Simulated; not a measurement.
# HgY, PBE: a self-consistent calculation at fixed positions

Program: an electronic-structure code (development build), plane waves with its own PAW datasets. The cell is a known structure type with other elements put in, at an estimated volume. It was generated, and needn't be a real material.

## Input

Lengths are in Å, energies in eV and positions fractional. Keys for the starting density, mixing and convergence are left out.

```yaml
crystal:
  lattice:
    - [3.901039, 0.0, 0.0]
    - [0.0, 3.901039, 0.0]
    - [0.0, 0.0, 3.901039]
  atoms:
    - { symbol: Hg, position: [0.5, 0.5, 0.5] }
    - { symbol: "Y", position: [0.0, 0.0, 0.0] }
kpoints:
  mp_grid: { grid: [5, 5, 5], shift: [0.5, 0.5, 0.5] }
magnetization:
  spin_polarized: false
scf:
  occupations: { method: fermi_dirac }
  lower_state_search: "off"
hamiltonian:
  pseudopotentials: { kind: paw }
  xc: pbe
basis:
  ecutwfc: 420
```

## Result

- Free energy: -17663.0468 eV per cell, -8831.5234 eV per atom (its zero depends on the PAW datasets)
- Energy extrapolated to zero smearing: -17663.0156 eV per cell
- Valence electrons: 31
- k-points at the start of the run: 10
- Spin: not polarised

Electrons near each atom are the smooth valence density's integral over a sphere (radii in Å: Hg 1.40, Y 1.40). The spheres may overlap, only waves up to 11 Å⁻¹ are summed, and the values aren't ionic charges.

| Atom | Electrons |
|---|---|
| Hg 1 | 18.57 |
| Y 2 | 8.68 |

Long-wave Fourier components of the smooth valence density, as its integral over the cell times exp(-iG·r), in electrons:

| h k l | d, Å | Re | Im |
|---|---|---|---|
| 0 0 1 | 3.901 | -8.33 | 0.00 |
| 0 1 0 | 3.901 | -8.33 | 0.00 |
| 1 0 0 | 3.901 | -8.33 | 0.00 |
| 0 1 1 | 2.759 | 16.2 | 0.00 |
| 0 1 -1 | 2.759 | 16.2 | 0.00 |
| 1 0 1 | 2.759 | 16.2 | 0.00 |
| 1 0 -1 | 2.759 | 16.2 | 0.00 |
| 1 1 0 | 2.759 | 16.2 | 0.00 |
| 1 -1 0 | 2.759 | 16.2 | 0.00 |
| 1 1 1 | 2.252 | -5.51 | 0.00 |
| 1 1 -1 | 2.252 | -5.51 | 0.00 |
| 1 -1 1 | 2.252 | -5.51 | 0.00 |
| 1 -1 -1 | 2.252 | -5.51 | 0.00 |
| 0 0 2 | 1.950 | 10.1 | 0.00 |

This state isn't known to be the ground state.
